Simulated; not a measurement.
# HoK3O8V2, a composed functional: a self-consistent calculation at fixed positions

Program: an electronic-structure code (development build), plane waves with its own PAW datasets. The cell is strained, with displaced atoms. It was generated, and needn't be a real material.

## Input

Lengths are in Å, energies in eV and positions fractional. Keys for the starting density, mixing and convergence are left out.

```yaml
crystal:
  lattice:
    - [5.69665496, 0.01775712, 0.09299711]
    - [-2.83294935, 5.14587605, 0.028111]
    - [0.12040896, 0.11154568, 7.83238559]
  atoms:
    - { symbol: Ho, position: [0.01731833, 0.00052311, 0.49235886] }
    - { symbol: K, position: [0.64775443, 0.32587039, 0.69489262] }
    - { symbol: K, position: [0.33109182, 0.67788701, 0.30130039] }
    - { symbol: O, position: [0.65134348, 0.3429305, 0.03452548] }
    - { symbol: O, position: [0.34388738, 0.66969928, 0.96227123] }
    - { symbol: V, position: [0.67156582, 0.31871506, 0.24710897] }
    - { symbol: V, position: [0.33949312, 0.67157001, 0.7481608] }
    - { symbol: K, position: [0.99389758, 0.98637589, 0.99018534] }
    - { symbol: O, position: [0.17120142, 0.3438393, 0.66382001] }
    - { symbol: O, position: [0.65795014, 0.82563319, 0.65658399] }
    - { symbol: O, position: [0.17873524, 0.84062137, 0.66223699] }
    - { symbol: O, position: [0.35788511, 0.18391224, 0.33635107] }
    - { symbol: O, position: [0.81188165, 0.65561607, 0.33148265] }
    - { symbol: O, position: [0.83631799, 0.18591976, 0.32851884] }
kpoints:
  mp_grid: { grid: [4, 4, 3], shift: [0.5, 0.0, 0.0] }
magnetization:
  spin_polarized: false
scf:
  occupations: { method: cold, width: 0.1027 }
  lower_state_search: "off"
hamiltonian:
  pseudopotentials: { kind: paw }
  xc: { exchange: pbe, correlation: pbe }
basis:
  ecutwfc: 420
```

## Result

- Free energy: -26307.9560 eV per cell, -1879.1397 eV per atom (its zero depends on the PAW datasets)
- Energy extrapolated to zero smearing: -26307.9546 eV per cell
- Valence electrons: 122
- k-points at the start of the run: 24
- Spin: not polarised

Electrons near each atom are the smooth valence density's integral over a sphere (radii in Å: Ho 1.40, K 1.40, O 0.95, V 1.40). The spheres may overlap, only waves up to 11 Å⁻¹ are summed, and the values aren't ionic charges.

| Atom | Electrons |
|---|---|
| Ho 1 | 19.32 |
| K 2 | 7.86 |
| K 3 | 7.86 |
| O 4 | 5.67 |
| O 5 | 5.66 |
| V 6 | 14.96 |
| V 7 | 14.38 |
| K 8 | 7.79 |
| O 9 | 5.65 |
| O 10 | 5.74 |
| O 11 | 5.73 |
| O 12 | 5.81 |
| O 13 | 5.64 |
| O 14 | 5.82 |

Long-wave Fourier components of the smooth valence density, as the integral over the cell of the density times exp(-iG·r), in electrons:

| h k l | d, Å | Re | Im |
|---|---|---|---|
| 0 0 1 | 7.827 | -23.0 | -0.76 |
| 0 1 0 | 5.153 | 6.54 | -0.01 |
| 1 0 0 | 4.996 | 3.11 | -1.49 |
| 1 -1 0 | 4.973 | 5.85 | -2.29 |
| 0 1 1 | 4.362 | -33.0 | 0.47 |
| 1 0 1 | 4.293 | 3.14 | 1.03 |
| 0 1 -1 | 4.249 | 2.14 | 0.70 |
| 1 -1 1 | 4.224 | -30.8 | 2.52 |
| 1 -1 -1 | 4.171 | 2.01 | -0.19 |
| 1 0 -1 | 4.134 | -32.5 | 3.49 |
| 0 0 2 | 3.913 | -12.4 | 0.99 |
| 0 1 2 | 3.160 | 23.1 | 2.82 |
| 1 0 2 | 3.145 | 26.8 | 0.57 |
| 1 -1 2 | 3.096 | 25.4 | -0.62 |

This state isn't known to be the ground state. Spin polarisation was switched off, and a magnetic state may lie much lower.
